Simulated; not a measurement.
# Ge2ThPd2, r2SCAN: a self-consistent calculation at fixed positions

Program: an electronic-structure code (development build), plane waves with its own PAW datasets. The cell is a known structure type with other elements put in, at an estimated volume. It was generated, and needn't be a real material.

## Input

Lengths are in Å, energies in eV and positions fractional. Keys for the starting density, mixing and convergence are left out.

```yaml
crystal:
  lattice:
    - [0.0, 4.334349, 0.0]
    - [4.334349, 0.0, 0.0]
    - [2.167174, 2.167174, -5.151771]
  atoms:
    - { symbol: Ge, position: [0.3765, 0.3765, 0.247] }
    - { symbol: Ge, position: [0.6235, 0.6235, 0.753] }
    - { symbol: Th, position: [0.0, 0.0, 0.0] }
    - { symbol: Pd, position: [0.75, 0.25, 0.5] }
    - { symbol: Pd, position: [0.25, 0.75, 0.5] }
kpoints:
  mp_grid: { grid: [5, 5, 4], shift: [0.0, 0.0, 0.5] }
magnetization:
  spin_polarized: false
scf:
  occupations: { method: fermi_dirac }
  lower_state_search: "off"
hamiltonian:
  pseudopotentials: { kind: paw }
  xc: r2scan
basis:
  ecutwfc: 500
```

## Result

- Free energy: -35826.0390 eV per cell, -7165.2078 eV per atom (its zero depends on the PAW datasets)
- Energy extrapolated to zero smearing: -35825.9968 eV per cell
- Valence electrons: 76
- k-points at the start of the run: 30
- Spin: not polarised

Electrons near each atom are the smooth valence density's integral over a sphere (radii in Å: Ge 1.40, Th 1.40, Pd 1.40). The spheres may overlap, only waves up to 11 Å⁻¹ are summed, and the values aren't ionic charges.

| Atom | Electrons |
|---|---|
| Ge 1 | 13.23 |
| Ge 2 | 13.23 |
| Th 3 | 8.37 |
| Pd 4 | 17.49 |
| Pd 5 | 17.49 |

Long-wave Fourier components of the smooth valence density, as its integral over the cell times exp(-iG·r), in electrons:

| h k l | d, Å | Re | Im |
|---|---|---|---|
| 0 0 1 | 5.152 | -22.5 | 0.00 |
| 0 1 0 | 3.995 | -9.94 | 0.00 |
| 0 1 1 | 3.995 | -9.94 | 0.00 |
| 1 0 0 | 3.995 | -9.94 | 0.00 |
| 1 0 1 | 3.995 | -9.94 | 0.00 |
| 1 1 1 | 3.065 | -0.35 | 0.00 |
| 1 -1 0 | 3.065 | -0.35 | 0.00 |
| 0 1 2 | 2.692 | 15.3 | 0.00 |
| 1 0 2 | 2.692 | 15.3 | 0.00 |
| 0 1 -1 | 2.692 | 15.3 | 0.00 |
| 1 0 -1 | 2.692 | 15.3 | 0.00 |
| 1 1 0 | 2.634 | 23.9 | 0.00 |
| 1 1 2 | 2.634 | 23.9 | 0.00 |
| 1 -1 1 | 2.634 | 23.9 | 0.00 |

This state isn't known to be the ground state.
